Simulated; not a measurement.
# LaNi2Si2, r2SCAN: a self-consistent calculation at fixed positions

Program: an electronic-structure code (development build), plane waves with its own PAW datasets. The cell is a known structure type with other elements put in, at an estimated volume. It was generated, and needn't be a real material.

## Input

Lengths are in Å, energies in eV and positions fractional. Keys for the starting density, mixing and convergence are left out.

```yaml
crystal:
  lattice:
    - [0.0, 4.166492, 0.0]
    - [4.166492, 0.0, 0.0]
    - [2.083246, 2.083246, -4.912681]
  atoms:
    - { symbol: La, position: [0.0, 0.0, 0.0] }
    - { symbol: Ni, position: [0.75, 0.25, 0.5] }
    - { symbol: Ni, position: [0.25, 0.75, 0.5] }
    - { symbol: Si, position: [0.375, 0.375, 0.25] }
    - { symbol: Si, position: [0.625, 0.625, 0.75] }
kpoints:
  mp_grid: { grid: [5, 5, 4], shift: [0.0, 0.0, 0.5] }
magnetization:
  spin_polarized: false
scf:
  occupations: { method: cold, width: 0.2536 }
  lower_state_search: "off"
hamiltonian:
  pseudopotentials: { kind: paw }
  xc: r2scan
basis:
  ecutwfc: 500
```

## Result

- Free energy: -19237.0539 eV per cell, -3847.4108 eV per atom (its zero depends on the PAW datasets)
- Energy extrapolated to zero smearing: -19237.0637 eV per cell
- Valence electrons: 55
- k-points at the start of the run: 30
- Spin: not polarised

Electrons near each atom are the smooth valence density's integral over a sphere (radii in Å: La 1.40, Ni 1.38, Si 1.40). The spheres may overlap, only waves up to 11 Å⁻¹ are summed, and the values aren't ionic charges.

| Atom | Electrons |
|---|---|
| La 1 | 8.22 |
| Ni 2 | 17.79 |
| Ni 3 | 17.79 |
| Si 4 | 3.59 |
| Si 5 | 3.59 |

Long-wave Fourier components of the smooth valence density, as its integral over the cell times exp(-iG·r), in electrons:

| h k l | d, Å | Re | Im |
|---|---|---|---|
| 0 0 1 | 4.913 | -25.0 | 0.00 |
| 0 1 0 | 3.836 | 3.04 | 0.00 |
| 0 1 1 | 3.836 | 3.04 | 0.00 |
| 1 0 0 | 3.836 | 3.04 | 0.00 |
| 1 0 1 | 3.836 | 3.04 | 0.00 |
| 1 1 1 | 2.946 | -21.3 | 0.00 |
| 1 -1 0 | 2.946 | -21.3 | 0.00 |
| 0 1 2 | 2.575 | 3.79 | 0.00 |
| 0 1 -1 | 2.575 | 3.79 | 0.00 |
| 1 0 2 | 2.575 | 3.79 | 0.00 |
| 1 0 -1 | 2.575 | 3.79 | 0.00 |
| 1 1 0 | 2.527 | 27.6 | 0.00 |
| 1 1 2 | 2.527 | 27.6 | 0.00 |
| 1 -1 1 | 2.527 | 27.6 | 0.00 |

This state isn't known to be the ground state.
